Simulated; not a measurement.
# CoMn, PBEsol: a self-consistent calculation at fixed positions

Program: an electronic-structure code (development build), plane waves with its own PAW datasets. The cell is a known structure type with other elements put in, at an estimated volume, with no exact symmetry. It was generated, and needn't be a real material.

## Input

Lengths are in Å, energies in eV and positions fractional. Keys for the starting density, mixing and convergence are left out.

```yaml
crystal:
  lattice:
    - [2.62514012, 0.01680607, -0.02484038]
    - [0.01879202, 2.50189673, -0.08916001]
    - [0.08950413, -0.12551743, 3.72896147]
  atoms:
    - { symbol: Co, position: [0.002031161, 0.983848069, 0.996445232], spin: 1.75, spin_axis: [-0.14783, -0.39062, -0.90861] }
    - { symbol: Mn, position: [0.520540373, 0.499257024, 0.494244128], spin: 2.62, spin_axis: [0.78258, -0.24002, -0.57443] }
kpoints:
  mp_grid: { grid: [7, 7, 5], shift: [0.5, 0.5, 0.5] }
magnetization:
  noncollinear: true
  spin_orbit: false
scf:
  occupations: { method: fermi_dirac, width: 0.0256 }
hamiltonian:
  pseudopotentials: { kind: paw }
  xc: pbesol
basis:
  ecutwfc: 420
```

## Result

The moments were held by a constraint that the input above leaves out: spin_locking {"lock_directions": true}.

- Free energy: -8961.1343 eV per cell, -4480.5672 eV per atom (its zero depends on the PAW datasets)
- Energy extrapolated to zero smearing: -8961.1303 eV per cell
- Valence electrons: 32
- k-points at the start of the run: 123
- Spin: spinor wavefunctions
- Total spin moment of the cell: about (1.2, -0.4, -0.9) μB

Electrons near each atom are the smooth valence density's integral over a sphere (radii in Å: Co 1.39, Mn 1.40). The spheres may overlap, only waves up to 11 Å⁻¹ are summed, and the values aren't ionic charges. The spin moments are the program's own, under a smooth weight round each atom that overlaps its neighbours', so an atom can show some of a neighbour's spin and they needn't add up to the total.

| Atom | Electrons | Spin moment (x, y, z), μB |
|---|---|---|
| Co 1 | 16.84 | 0.02, -0.01, -0.01 |
| Mn 2 | 14.70 | 1.16, -0.36, -0.85 |

Long-wave Fourier components of the smooth valence density, as its integral over the cell times exp(-iG·r), in electrons:

| h k l | d, Å | Re | Im |
|---|---|---|---|
| 0 0 1 | 3.723 | 2.19 | -0.11 |
| 1 0 0 | 2.625 | 2.28 | 1.08 |
| 0 1 0 | 2.497 | 2.13 | 1.10 |
| 1 0 1 | 2.161 | 18.1 | -0.65 |
| 0 1 -1 | 2.144 | 18.0 | 0.55 |
| 1 0 -1 | 2.130 | 17.8 | -1.65 |
| 0 1 1 | 2.010 | 16.9 | 1.48 |
| 0 0 2 | 1.861 | 15.8 | 0.90 |
| 1 1 0 | 1.823 | 15.3 | -0.06 |
| 1 -1 0 | 1.796 | 15.1 | -1.86 |
| 1 1 -1 | 1.664 | 2.03 | 1.49 |
| 1 -1 1 | 1.657 | 1.96 | -0.14 |
| 1 1 1 | 1.612 | 1.92 | 1.36 |
| 1 -1 -1 | 1.581 | 1.94 | -0.08 |
